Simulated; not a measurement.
# Ca2Au4, r2SCAN: a self-consistent calculation at fixed positions

Program: an electronic-structure code (development build), plane waves with its own PAW datasets. The cell matches entry 1510368 of the Crystallography Open Database, at 1.020 times its volume per atom.

## Input

Lengths are in Å, energies in eV and positions fractional. Keys for the starting density, mixing and convergence are left out.

```yaml
crystal:
  lattice:
    - [-2.315635, 3.566582, 4.054879]
    - [4.63127, 0.0, 0.0]
    - [2.315635, 3.566582, -4.054879]
  atoms:
    - { symbol: Ca, position: [0.8, 0.55, 0.7] }
    - { symbol: Ca, position: [0.2, 0.45, 0.3] }
    - { symbol: Au, position: [0.22, 0.17, 0.88] }
    - { symbol: Au, position: [0.62, 0.17, 0.28] }
    - { symbol: Au, position: [0.78, 0.83, 0.12] }
    - { symbol: Au, position: [0.38, 0.83, 0.72] }
kpoints:
  mp_grid: { grid: [4, 5, 4], shift: [0.0, 0.0, 0.0] }
magnetization:
  spin_polarized: false
scf:
  occupations: { method: fermi_dirac, width: 0.1374 }
  lower_state_search: "off"
hamiltonian:
  pseudopotentials: { kind: paw }
  xc: r2scan
basis:
  ecutwfc: 500
```

## Result

- Free energy: -56301.8285 eV per cell, -9383.6381 eV per atom (its zero depends on the PAW datasets)
- Energy extrapolated to zero smearing: -56301.7610 eV per cell
- Valence electrons: 96
- k-points at the start of the run: 27
- Spin: not polarised

Electrons near each atom are the smooth valence density's integral over a sphere (radii in Å: Ca 1.40, Au 1.40). The spheres may overlap, only waves up to 11 Å⁻¹ are summed, and the values aren't ionic charges.

| Atom | Electrons |
|---|---|
| Ca 1 | 8.37 |
| Ca 2 | 8.37 |
| Au 3 | 17.96 |
| Au 4 | 17.96 |
| Au 5 | 17.96 |
| Au 6 | 17.96 |

Long-wave Fourier components of the smooth valence density, as its integral over the cell times exp(-iG·r), in electrons:

| h k l | d, Å | Re | Im |
|---|---|---|---|
| 0 0 1 | 5.356 | 12.6 | 0.00 |
| 1 0 0 | 5.356 | -12.6 | 0.00 |
| 1 0 -1 | 4.055 | -19.9 | 0.00 |
| 0 1 0 | 4.022 | 14.8 | 0.00 |
| 1 -1 -1 | 4.022 | 14.8 | 0.00 |
| 1 0 1 | 3.567 | 30.9 | 0.00 |
| 0 1 -1 | 2.805 | 17.6 | 0.00 |
| 1 1 0 | 2.805 | -17.6 | 0.00 |
| 1 -1 -2 | 2.805 | 17.6 | 0.00 |
| 2 -1 -1 | 2.805 | -17.6 | 0.00 |
| 0 0 2 | 2.678 | -26.4 | 0.00 |
| 2 0 0 | 2.678 | -26.4 | 0.00 |
| 0 1 2 | 2.668 | 25.9 | 0.00 |
| 1 1 1 | 2.668 | 25.9 | 0.00 |

This state isn't known to be the ground state.
